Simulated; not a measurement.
# Ir4Dy4Ge4, r2SCAN: a self-consistent calculation at fixed positions

Program: an electronic-structure code (development build), plane waves with its own PAW datasets. The cell is a known structure type with other elements put in, at an estimated volume. It was generated, and needn't be a real material.

## Input

Lengths are in Å, energies in eV and positions fractional. Keys for the starting density, mixing and convergence are left out.

```yaml
crystal:
  lattice:
    - [6.870978, 0.0, 0.0]
    - [0.0, 4.226286, 0.0]
    - [0.0, 0.0, 7.497628]
  atoms:
    - { symbol: Ir, position: [0.1599, 0.25, 0.0624] }
    - { symbol: Ir, position: [0.3401, 0.75, 0.5624] }
    - { symbol: Ir, position: [0.6599, 0.25, 0.4376] }
    - { symbol: Ir, position: [0.8401, 0.75, 0.9376] }
    - { symbol: Dy, position: [0.0044, 0.25, 0.685] }
    - { symbol: Dy, position: [0.4956, 0.75, 0.185] }
    - { symbol: Dy, position: [0.5044, 0.25, 0.815] }
    - { symbol: Dy, position: [0.9956, 0.75, 0.315] }
    - { symbol: Ge, position: [0.2627, 0.25, 0.3656] }
    - { symbol: Ge, position: [0.2373, 0.75, 0.8656] }
    - { symbol: Ge, position: [0.7627, 0.25, 0.1344] }
    - { symbol: Ge, position: [0.7373, 0.75, 0.6344] }
kpoints:
  mp_grid: { grid: [3, 4, 3], shift: [0.0, 0.5, 0.5] }
magnetization:
  spin_polarized: false
scf:
  occupations: { method: methfessel_paxton, width: 0.1616 }
hamiltonian:
  pseudopotentials: { kind: paw }
  xc: r2scan
basis:
  ecutwfc: 500
```

## Result

- Free energy: -107469.2309 eV per cell, -8955.7692 eV per atom (its zero depends on the PAW datasets)
- Energy extrapolated to zero smearing: -107469.2129 eV per cell
- Valence electrons: 204
- k-points at the start of the run: 18 (the crystal's symmetry wasn't imposed)
- Spin: not polarised

Electrons near each atom are the smooth valence density's integral over a sphere (radii in Å: Ir 1.40, Dy 1.40, Ge 1.40). The spheres may overlap, only waves up to 11 Å⁻¹ are summed, and the values aren't ionic charges.

| Atom | Electrons |
|---|---|
| Ir 1 | 16.09 |
| Ir 2 | 16.09 |
| Ir 3 | 16.09 |
| Ir 4 | 16.09 |
| Dy 5 | 17.96 |
| Dy 6 | 17.96 |
| Dy 7 | 17.96 |
| Dy 8 | 17.96 |
| Ge 9 | 13.36 |
| Ge 10 | 13.36 |
| Ge 11 | 13.36 |
| Ge 12 | 13.36 |

Long-wave Fourier components of the smooth valence density, as its integral over the cell times exp(-iG·r), in electrons:

| h k l | d, Å | Re | Im |
|---|---|---|---|
| 1 0 1 | 5.066 | 4.00 | 0.00 |
| 1 0 -1 | 5.066 | 4.00 | 0.00 |
| 0 0 2 | 3.749 | -10.9 | 0.00 |
| 0 1 1 | 3.682 | 2.32 | 0.00 |
| 0 1 -1 | 3.682 | -2.32 | 0.00 |
| 2 0 0 | 3.436 | -5.44 | 0.00 |
| 1 0 2 | 3.291 | 13.2 | 0.00 |
| 1 0 -2 | 3.291 | -13.2 | 0.00 |
| 1 1 1 | 3.245 | -6.27 | 0.00 |
| 1 1 -1 | 3.245 | -6.28 | 0.00 |
| 1 -1 1 | 3.245 | 6.28 | 0.00 |
| 1 -1 -1 | 3.245 | 6.27 | 0.00 |
| 2 0 1 | 3.123 | -7.11 | 0.00 |
| 2 0 -1 | 3.123 | 7.11 | 0.00 |

This state isn't known to be the ground state.
